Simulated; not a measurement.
# Li2Sc2N4, r2SCAN: a self-consistent calculation at fixed positions

Program: an electronic-structure code (development build), plane waves with its own PAW datasets. The cell is a known structure type with other elements put in, at an estimated volume. It was generated, and needn't be a real material.

## Input

Lengths are in Å, energies in eV and positions fractional. Keys for the starting density, mixing and convergence are left out.

```yaml
crystal:
  lattice:
    - [0.0, 4.223972, 0.0]
    - [4.223972, 0.0, 0.0]
    - [2.111986, 2.111986, -5.312119]
  atoms:
    - { symbol: Li, position: [0.625, 0.375, 0.25] }
    - { symbol: Li, position: [0.375, 0.625, 0.75] }
    - { symbol: Sc, position: [0.875, 0.125, 0.75] }
    - { symbol: Sc, position: [0.125, 0.875, 0.25] }
    - { symbol: "N", position: [0.33425, 0.08425, 0.8315] }
    - { symbol: "N", position: [0.08425, 0.33425, 0.3315] }
    - { symbol: "N", position: [0.66575, 0.91575, 0.1685] }
    - { symbol: "N", position: [0.91575, 0.66575, 0.6685] }
kpoints:
  mp_grid: { grid: [5, 5, 4], shift: [0.0, 0.0, 0.0] }
magnetization:
  spin_polarized: false
scf:
  occupations: { method: fermi_dirac, width: 0.0288 }
  lower_state_search: "off"
hamiltonian:
  pseudopotentials: { kind: paw }
  xc: r2scan
basis:
  ecutwfc: 500
```

## Result

- Free energy: -6234.8170 eV per cell, -779.3521 eV per atom (its zero depends on the PAW datasets)
- Energy extrapolated to zero smearing: -6234.8065 eV per cell
- Valence electrons: 48
- k-points at the start of the run: 33
- Spin: not polarised

Electrons near each atom are the smooth valence density's integral over a sphere (radii in Å: Li 1.40, Sc 1.40, N 1.02). The spheres may overlap, only waves up to 11 Å⁻¹ are summed, and the values aren't ionic charges.

| Atom | Electrons |
|---|---|
| Li 1 | 3.10 |
| Li 2 | 3.10 |
| Sc 3 | 10.03 |
| Sc 4 | 10.03 |
| N 5 | 4.70 |
| N 6 | 4.70 |
| N 7 | 4.70 |
| N 8 | 4.70 |

Long-wave Fourier components of the smooth valence density, as its integral over the cell times exp(-iG·r), in electrons:

| h k l | d, Å | Re | Im |
|---|---|---|---|
| 0 1 0 | 3.925 | 10.7 | 0.00 |
| 0 1 1 | 3.925 | 10.7 | 0.00 |
| 1 0 0 | 3.925 | 10.7 | 0.00 |
| 1 0 1 | 3.925 | -10.7 | 0.00 |
| 0 1 2 | 2.714 | 0.53 | 0.00 |
| 0 1 -1 | 2.714 | 0.53 | 0.00 |
| 1 0 2 | 2.714 | 0.53 | 0.00 |
| 1 0 -1 | 2.714 | -0.53 | 0.00 |
| 0 0 2 | 2.656 | -21.4 | 0.00 |
| 1 1 0 | 2.603 | 4.16 | 0.00 |
| 1 1 2 | 2.603 | -4.16 | 0.00 |
| 1 -1 1 | 2.603 | -4.17 | 0.00 |
| 1 -1 -1 | 2.603 | 4.17 | 0.00 |
| 0 2 1 | 2.112 | 20.7 | 0.00 |

This state isn't known to be the ground state.
